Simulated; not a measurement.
# O4C4HLi2, a composed functional: a self-consistent calculation at fixed positions

Program: an electronic-structure code (development build), plane waves with its own PAW datasets. The cell is a crystal's, with a point defect. It was generated, and needn't be a real material.

## Input

Lengths are in Å, energies in eV and positions fractional. Keys for the starting density, mixing and convergence are left out.

```yaml
crystal:
  lattice:
    - [3.249325, 0.038749, 0.049274]
    - [0.997688, 4.778343, 0.074386]
    - [0.555451, 1.727948, 7.271287]
  atoms:
    - { symbol: O, position: [0.906087, 0.790462, 0.725283] }
    - { symbol: O, position: [0.109765, 0.196405, 0.275097] }
    - { symbol: O, position: [0.603176, 0.260134, 0.637506] }
    - { symbol: O, position: [0.401497, 0.715421, 0.358502] }
    - { symbol: C, position: [0.816815, 0.057766, 0.751016] }
    - { symbol: C, position: [0.191182, 0.932951, 0.255605] }
    - { symbol: C, position: [0.887989, 0.117209, 0.929866] }
    - { symbol: C, position: [0.110802, 0.911157, 0.06032] }
    - { symbol: H, position: [0.139239, 0.690345, 0.053189] }
    - { symbol: Li, position: [0.457571, 0.680753, 0.62933] }
    - { symbol: Li, position: [0.536331, 0.34213, 0.360765] }
kpoints:
  mp_grid: { grid: [6, 4, 3], shift: [0.0, 0.0, 0.0] }
magnetization:
  spin_polarized: false
scf:
  occupations: { method: tetrahedron }
  lower_state_search: "off"
hamiltonian:
  pseudopotentials: { kind: paw }
  xc: { exchange: r2scan, correlation: pbe }
basis:
  ecutwfc: 500
```

## Result

- Free energy: -3706.5063 eV per cell, -336.9551 eV per atom (its zero depends on the PAW datasets)
- Valence electrons: 47
- k-points at the start of the run: 38
- Spin: not polarised

Electrons near each atom are the smooth valence density's integral over a sphere (radii in Å: O 0.95, C 1.06, H 0.66, Li 1.40). The spheres may overlap, only waves up to 11 Å⁻¹ are summed, and the values aren't ionic charges.

| Atom | Electrons |
|---|---|
| O 1 | 5.91 |
| O 2 | 5.98 |
| O 3 | 6.02 |
| O 4 | 6.06 |
| C 5 | 5.38 |
| C 6 | 5.46 |
| C 7 | 4.23 |
| C 8 | 4.59 |
| H 9 | 0.87 |
| Li 10 | 3.63 |
| Li 11 | 3.92 |

Long-wave Fourier components of the smooth valence density, as its integral over the cell times exp(-iG·r), in electrons:

| h k l | d, Å | Re | Im |
|---|---|---|---|
| 0 0 1 | 7.240 | -5.24 | -0.28 |
| 0 1 0 | 4.624 | 9.42 | 0.58 |
| 0 1 1 | 4.413 | 4.99 | 0.87 |
| 0 0 2 | 3.620 | -12.3 | -0.06 |
| 0 1 -1 | 3.528 | 6.54 | -0.25 |
| 0 1 2 | 3.260 | -4.04 | -0.43 |
| 1 0 0 | 3.171 | 2.07 | -0.90 |
| 1 0 1 | 2.946 | -4.19 | 0.09 |
| 1 1 0 | 2.900 | 13.3 | 0.45 |
| 1 1 1 | 2.885 | -14.5 | -0.35 |
| 1 0 -1 | 2.864 | 22.6 | -0.87 |
| 0 1 -2 | 2.564 | -2.39 | 0.70 |
| 1 1 -1 | 2.533 | 11.2 | 0.51 |
| 1 1 2 | 2.504 | 7.14 | 0.53 |

This state isn't known to be the ground state.
